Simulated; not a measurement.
# Li2MnTeO6, PBE: a self-consistent calculation at fixed positions

Program: an electronic-structure code (development build), plane waves with its own PAW datasets. The cell is a known structure type with other elements put in, at an estimated volume. It was generated, and needn't be a real material.

## Input

Lengths are in Å, energies in eV and positions fractional. Keys for the starting density, mixing and convergence are left out.

```yaml
crystal:
  lattice:
    - [2.50792502, 4.34385042, 0.0]
    - [-2.50792502, 4.34385042, 0.0]
    - [0.0, -2.89589994, 4.79731455]
  atoms:
    - { symbol: Li, position: [0.30167, 0.30167, 0.90501] }
    - { symbol: Li, position: [0.03233, 0.03233, 0.09699] }
    - { symbol: Mn, position: [0.50701, 0.50701, 0.52103], spin: 4.5 }
    - { symbol: Te, position: [0.82695, 0.82695, 0.48085] }
    - { symbol: O, position: [0.873, 0.617, 0.725] }
    - { symbol: O, position: [0.235, 0.873, 0.725] }
    - { symbol: O, position: [0.617, 0.235, 0.725] }
    - { symbol: O, position: [0.103, 0.455, 0.275] }
    - { symbol: O, position: [0.717, 0.103, 0.275] }
    - { symbol: O, position: [0.455, 0.717, 0.275] }
kpoints:
  mp_grid: { grid: [4, 4, 4], shift: [0.0, 0.0, 0.0] }
magnetization:
  spin_polarized: true
scf:
  occupations: { method: tetrahedron }
hamiltonian:
  pseudopotentials: { kind: paw }
  xc: pbe
basis:
  ecutwfc: 420
```

## Result

- Free energy: -14693.9177 eV per cell, -1469.3918 eV per atom (its zero depends on the PAW datasets)
- Valence electrons: 73
- k-points at the start of the run: 36 (the crystal's symmetry wasn't imposed)
- Spin: collinear
- Total spin moment of the cell: about 3.0 μB

Electrons near each atom are the smooth valence density's integral over a sphere (radii in Å: Li 1.40, Mn 1.40, Te 1.40, O 0.95). The spheres may overlap, only waves up to 11 Å⁻¹ are summed, and the values aren't ionic charges. The spin moments are the program's own, from other spheres that don't overlap.

| Atom | Electrons | Spin moment, μB |
|---|---|---|
| Li 1 | 3.04 | 0.00 |
| Li 2 | 3.11 | 0.00 |
| Mn 3 | 15.80 | 2.38 |
| Te 4 | 15.39 | 0.01 |
| O 5 | 5.75 | 0.04 |
| O 6 | 5.75 | 0.04 |
| O 7 | 5.75 | 0.04 |
| O 8 | 5.75 | 0.02 |
| O 9 | 5.75 | 0.02 |
| O 10 | 5.75 | 0.02 |

Long-wave Fourier components of the smooth valence density, as its integral over the cell times exp(-iG·r), in electrons:

| h k l | d, Å | Re | Im |
|---|---|---|---|
| 0 0 1 | 4.797 | -25.8 | 0.17 |
| 0 1 0 | 4.159 | -6.80 | 10.6 |
| 1 0 0 | 4.159 | -6.80 | 10.6 |
| 1 1 -1 | 4.159 | -6.80 | -10.6 |
| 0 1 -1 | 3.719 | 7.21 | -10.6 |
| 1 0 -1 | 3.719 | 7.21 | -10.6 |
| 1 1 0 | 3.719 | 7.21 | 10.6 |
| 0 1 1 | 2.771 | 7.18 | -11.2 |
| 1 0 1 | 2.771 | 7.18 | -11.2 |
| 1 1 -2 | 2.771 | 7.18 | 11.2 |
| 1 -1 0 | 2.508 | 9.03 | 0.09 |
| 1 2 -1 | 2.508 | 9.03 | 0.09 |
| 2 1 -1 | 2.508 | 9.03 | -0.09 |
| 0 1 -2 | 2.399 | -3.63 | 3.79 |

This state isn't known to be the ground state.
